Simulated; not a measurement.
# Ga3Cu2Eu2, a composed functional: a self-consistent calculation at fixed positions

Program: an electronic-structure code (development build), plane waves with its own PAW datasets. The system is an isolated atom, molecule or cluster in a periodic box.

## Input

Lengths are in Å, energies in eV and positions fractional. Keys for the starting density, mixing and convergence are left out.

```yaml
crystal:
  lattice:
    - [12.550686, 0.0, 0.0]
    - [0.0, 11.625674, 0.0]
    - [0.0, 0.0, 10.7142]
  atoms:
    - { symbol: Ga, position: [0.502066403, 0.579615977, 0.342133083] }
    - { symbol: Cu, position: [0.355952196, 0.684690762, 0.462286281] }
    - { symbol: Eu, position: [0.292070284, 0.428853915, 0.425002207] }
    - { symbol: Cu, position: [0.526321655, 0.384663491, 0.436201261] }
    - { symbol: Ga, position: [0.434330492, 0.315309238, 0.618449013] }
    - { symbol: Eu, position: [0.511725149, 0.57471709, 0.657866917] }
    - { symbol: Ga, position: [0.707929716, 0.498700872, 0.443165009] }
kpoints:
  mp_grid: { grid: [1, 1, 1], shift: [0.0, 0.0, 0.0] }
magnetization:
  spin_polarized: false
scf:
  occupations: { method: fermi_dirac, width: 0.0286 }
  lower_state_search: "off"
hamiltonian:
  pseudopotentials: { kind: paw }
  xc:
    exchange: { pbe: { weight: 1.0, kappa: 0.63, mu: 0.1559 } }
    correlation: lda
basis:
  ecutwfc: 420
```

## Result

- Free energy: -42119.0627 eV per cell, -6017.0090 eV per atom (its zero depends on the PAW datasets)
- Energy extrapolated to zero smearing: -42119.0038 eV per cell
- Valence electrons: 111
- k-points at the start of the run: 1
- Spin: not polarised

Electrons near each atom are the smooth valence density's integral over a sphere (radii in Å: Ga 1.40, Cu 1.40, Eu 1.40). The spheres may overlap, only waves up to 11 Å⁻¹ are summed, and the values aren't ionic charges.

| Atom | Electrons |
|---|---|
| Ga 1 | 11.82 |
| Cu 2 | 18.21 |
| Eu 3 | 14.74 |
| Cu 4 | 18.43 |
| Ga 5 | 11.80 |
| Eu 6 | 14.73 |
| Ga 7 | 11.63 |

Long-wave Fourier components of the smooth valence density, as its integral over the cell times exp(-iG·r), in electrons:

| h k l | d, Å | Re | Im |
|---|---|---|---|
| 1 0 0 | 12.551 | -78.1 | -18.7 |
| 0 1 0 | 11.626 | -78.8 | -0.66 |
| 0 0 1 | 10.714 | -86.1 | -11.9 |
| 1 1 0 | 8.529 | 57.9 | 7.00 |
| 1 -1 0 | 8.529 | 50.0 | 4.87 |
| 1 0 1 | 8.149 | 55.6 | 18.8 |
| 1 0 -1 | 8.149 | 59.7 | 13.5 |
| 0 1 1 | 7.879 | 63.4 | 13.8 |
| 0 1 -1 | 7.879 | 56.9 | -9.78 |
| 1 1 1 | 6.673 | -45.9 | -16.2 |
| 1 1 -1 | 6.673 | -42.4 | 0.31 |
| 1 -1 1 | 6.673 | -28.3 | -1.17 |
| 1 -1 -1 | 6.673 | -37.8 | -2.42 |
| 2 0 0 | 6.275 | 24.1 | 19.4 |

This state isn't known to be the ground state.
